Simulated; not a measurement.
# Ca4Sr4Ge3Re, PBE: a self-consistent calculation at fixed positions

Program: an electronic-structure code (development build), plane waves with its own PAW datasets. The cell is a crystal's, with a point defect. It was generated, and needn't be a real material.

## Input

Lengths are in Å, energies in eV and positions fractional. Keys for the starting density, mixing and convergence are left out.

```yaml
crystal:
  lattice:
    - [7.938656, -0.061677, -0.112079]
    - [-0.037572, 4.844651, -0.003648]
    - [-0.126703, -0.00677, 8.778157]
  atoms:
    - { symbol: Ca, position: [0.173251, 0.22221, 0.114347] }
    - { symbol: Ca, position: [0.354431, 0.76163, 0.551991] }
    - { symbol: Ca, position: [0.640182, 0.216557, 0.43322] }
    - { symbol: Ca, position: [0.824232, 0.775453, 0.905442] }
    - { symbol: Sr, position: [0.027701, 0.234606, 0.741144] }
    - { symbol: Sr, position: [0.466028, 0.768662, 0.175127] }
    - { symbol: Sr, position: [0.556836, 0.128773, 0.821388] }
    - { symbol: Sr, position: [0.954047, 0.683695, 0.308513] }
    - { symbol: Ge, position: [0.241278, 0.217916, 0.43477] }
    - { symbol: Ge, position: [0.18923, 0.776611, 0.880512] }
    - { symbol: Re, position: [0.810452, 0.261716, 0.085787] }
    - { symbol: Ge, position: [0.754507, 0.817948, 0.608202] }
kpoints:
  mp_grid: { grid: [3, 4, 2], shift: [0.5, 0.5, 0.5] }
magnetization:
  spin_polarized: false
scf:
  occupations: { method: fermi_dirac }
  lower_state_search: "off"
hamiltonian:
  pseudopotentials: { kind: paw }
  xc: pbe
basis:
  ecutwfc: 420
```

## Result

- Free energy: -45195.6860 eV per cell, -3766.3072 eV per atom (its zero depends on the PAW datasets)
- Energy extrapolated to zero smearing: -45195.5534 eV per cell
- Valence electrons: 137
- k-points at the start of the run: 12
- Spin: not polarised

Electrons near each atom are the smooth valence density's integral over a sphere (radii in Å: Ca 1.40, Sr 1.40, Ge 1.40, Re 1.40). The spheres may overlap, only waves up to 11 Å⁻¹ are summed, and the values aren't ionic charges.

| Atom | Electrons |
|---|---|
| Ca 1 | 8.59 |
| Ca 2 | 8.60 |
| Ca 3 | 8.56 |
| Ca 4 | 8.79 |
| Sr 5 | 8.16 |
| Sr 6 | 8.05 |
| Sr 7 | 8.16 |
| Sr 8 | 8.10 |
| Ge 9 | 12.98 |
| Ge 10 | 12.92 |
| Re 11 | 13.52 |
| Ge 12 | 13.06 |

Long-wave Fourier components of the smooth valence density, as its integral over the cell times exp(-iG·r), in electrons:

| h k l | d, Å | Re | Im |
|---|---|---|---|
| 0 0 1 | 8.775 | 0.80 | 4.05 |
| 1 0 0 | 7.936 | 8.51 | 2.62 |
| 1 0 -1 | 5.971 | 16.2 | 2.49 |
| 1 0 1 | 5.804 | 8.77 | 5.84 |
| 0 1 0 | 4.844 | 16.8 | 0.65 |
| 0 0 2 | 4.388 | 11.5 | 2.91 |
| 0 1 -1 | 4.244 | 14.5 | -9.29 |
| 0 1 1 | 4.238 | -18.5 | 9.89 |
| 1 -1 0 | 4.164 | -3.72 | 3.76 |
| 1 1 0 | 4.106 | -8.56 | -1.41 |
| 2 0 0 | 3.968 | -28.4 | -1.50 |
| 1 0 -2 | 3.887 | -20.6 | -4.98 |
| 1 0 2 | 3.794 | 10.1 | 1.91 |
| 1 -1 -1 | 3.781 | -13.7 | -0.87 |

This state isn't known to be the ground state.
